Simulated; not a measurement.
# HfCo5, a composed functional: a self-consistent calculation at fixed positions

Program: an electronic-structure code (development build), plane waves with its own PAW datasets. The cell is a known structure type with other elements put in, at an estimated volume. It was generated, and needn't be a real material.

## Input

Lengths are in Å, energies in eV and positions fractional. Keys for the starting density, mixing and convergence are left out.

```yaml
crystal:
  lattice:
    - [2.3824992, 4.12660666, 0.0]
    - [-2.3824992, 4.12660666, 0.0]
    - [0.0, 0.0, 3.8256647]
  atoms:
    - { symbol: Hf, position: [0.0, 0.0, 0.0] }
    - { symbol: Co, position: [0.5, 0.5, 0.5] }
    - { symbol: Co, position: [0.5, 0.0, 0.5] }
    - { symbol: Co, position: [0.0, 0.5, 0.5] }
    - { symbol: Co, position: [0.3333, 0.3334, 0.0] }
    - { symbol: Co, position: [0.6666, 0.6667, 0.0] }
kpoints:
  mp_grid: { grid: [4, 4, 5], shift: [0.0, 0.0, 0.0] }
magnetization:
  spin_polarized: false
scf:
  occupations: { method: fermi_dirac }
  lower_state_search: "off"
hamiltonian:
  pseudopotentials: { kind: paw }
  xc: { exchange: r2scan, correlation: pbe }
basis:
  ecutwfc: 500
```

## Result

- Free energy: -41384.2514 eV per cell, -6897.3752 eV per atom (its zero depends on the PAW datasets)
- Energy extrapolated to zero smearing: -41384.0536 eV per cell
- Valence electrons: 111
- k-points at the start of the run: 21
- Spin: not polarised

Electrons near each atom are the smooth valence density's integral over a sphere (radii in Å: Hf 1.40, Co 1.39). The spheres may overlap, only waves up to 11 Å⁻¹ are summed, and the values aren't ionic charges.

| Atom | Electrons |
|---|---|
| Hf 1 | 23.87 |
| Co 2 | 17.07 |
| Co 3 | 17.08 |
| Co 4 | 17.08 |
| Co 5 | 17.13 |
| Co 6 | 17.13 |

Long-wave Fourier components of the smooth valence density, as its integral over the cell times exp(-iG·r), in electrons:

| h k l | d, Å | Re | Im |
|---|---|---|---|
| 0 1 0 | 4.127 | -8.22 | 0.00 |
| 1 0 0 | 4.127 | -8.22 | 0.00 |
| 1 1 0 | 4.127 | -8.22 | 0.00 |
| 0 0 1 | 3.826 | 5.94 | 0.00 |
| 0 1 1 | 2.805 | 16.5 | 0.00 |
| 0 1 -1 | 2.805 | 16.5 | 0.00 |
| 1 0 1 | 2.805 | 16.5 | 0.00 |
| 1 0 -1 | 2.805 | 16.5 | 0.00 |
| 1 1 1 | 2.805 | 16.5 | 0.00 |
| 1 1 -1 | 2.805 | 16.5 | 0.00 |
| 1 -1 0 | 2.382 | 25.3 | 0.01 |
| 1 2 0 | 2.382 | 25.3 | -0.01 |
| 2 1 0 | 2.382 | 25.3 | 0.01 |
| 0 2 0 | 2.063 | 32.1 | 0.01 |

This state isn't known to be the ground state.
